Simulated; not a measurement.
# Ce2B2Ir2, a composed functional: a self-consistent calculation at fixed positions

Program: an electronic-structure code (development build), plane waves with its own PAW datasets. The cell is a known structure type with other elements put in, then strained and with its atoms displaced. It was generated, and needn't be a real material.

## Input

Lengths are in Å, energies in eV and positions fractional. Keys for the starting density, mixing and convergence are left out.

```yaml
crystal:
  lattice:
    - [3.980734, -0.022208, -0.024759]
    - [-0.022208, 4.053054, -0.014482]
    - [-0.041333, -0.024176, 6.658247]
  atoms:
    - { symbol: Ce, position: [0.25093, 0.238709, 0.648741] }
    - { symbol: Ce, position: [0.786781, 0.75633, 0.363286] }
    - { symbol: B, position: [0.30087, 0.245829, 0.175679] }
    - { symbol: B, position: [0.703517, 0.736624, 0.817522] }
    - { symbol: Ir, position: [0.759739, 0.228796, 0.021915] }
    - { symbol: Ir, position: [0.231202, 0.813307, 0.011705] }
kpoints:
  mp_grid: { grid: [5, 5, 3], shift: [0.5, 0.5, 0.0] }
magnetization:
  spin_polarized: false
scf:
  occupations: { method: fermi_dirac, width: 0.065 }
  lower_state_search: "off"
hamiltonian:
  pseudopotentials: { kind: paw }
  xc: { exchange: { slater: 0.55, rpbe: 0.45 }, correlation: pbe }
basis:
  ecutwfc: 420
```

## Result

- Free energy: -36679.5414 eV per cell, -6113.2569 eV per atom (its zero depends on the PAW datasets)
- Energy extrapolated to zero smearing: -36679.4640 eV per cell
- Valence electrons: 64
- k-points at the start of the run: 38
- Spin: not polarised

Electrons near each atom are the smooth valence density's integral over a sphere (radii in Å: Ce 1.40, B 1.15, Ir 1.40). The spheres may overlap, only waves up to 11 Å⁻¹ are summed, and the values aren't ionic charges.

| Atom | Electrons |
|---|---|
| Ce 1 | 9.37 |
| Ce 2 | 9.40 |
| B 3 | 2.87 |
| B 4 | 2.51 |
| Ir 5 | 16.16 |
| Ir 6 | 16.19 |

Long-wave Fourier components of the smooth valence density, as its integral over the cell times exp(-iG·r), in electrons:

| h k l | d, Å | Re | Im |
|---|---|---|---|
| 0 0 1 | 6.658 | 20.2 | -2.69 |
| 0 1 0 | 4.053 | 7.19 | -0.86 |
| 1 0 0 | 3.980 | 2.52 | -0.09 |
| 0 1 -1 | 3.473 | 0.34 | -0.59 |
| 0 1 1 | 3.451 | 10.5 | -1.67 |
| 1 0 -1 | 3.435 | -5.79 | 0.85 |
| 1 0 1 | 3.398 | 7.23 | -1.48 |
| 0 0 2 | 3.329 | 16.7 | -4.51 |
| 1 -1 0 | 2.856 | -6.91 | -4.15 |
| 1 1 0 | 2.824 | 8.07 | -1.19 |
| 1 -1 -1 | 2.628 | -18.3 | -4.07 |
| 1 -1 1 | 2.621 | -20.0 | -0.19 |
| 1 1 -1 | 2.613 | 18.5 | -0.24 |
| 1 1 1 | 2.587 | 21.1 | -4.16 |

This state isn't known to be the ground state.
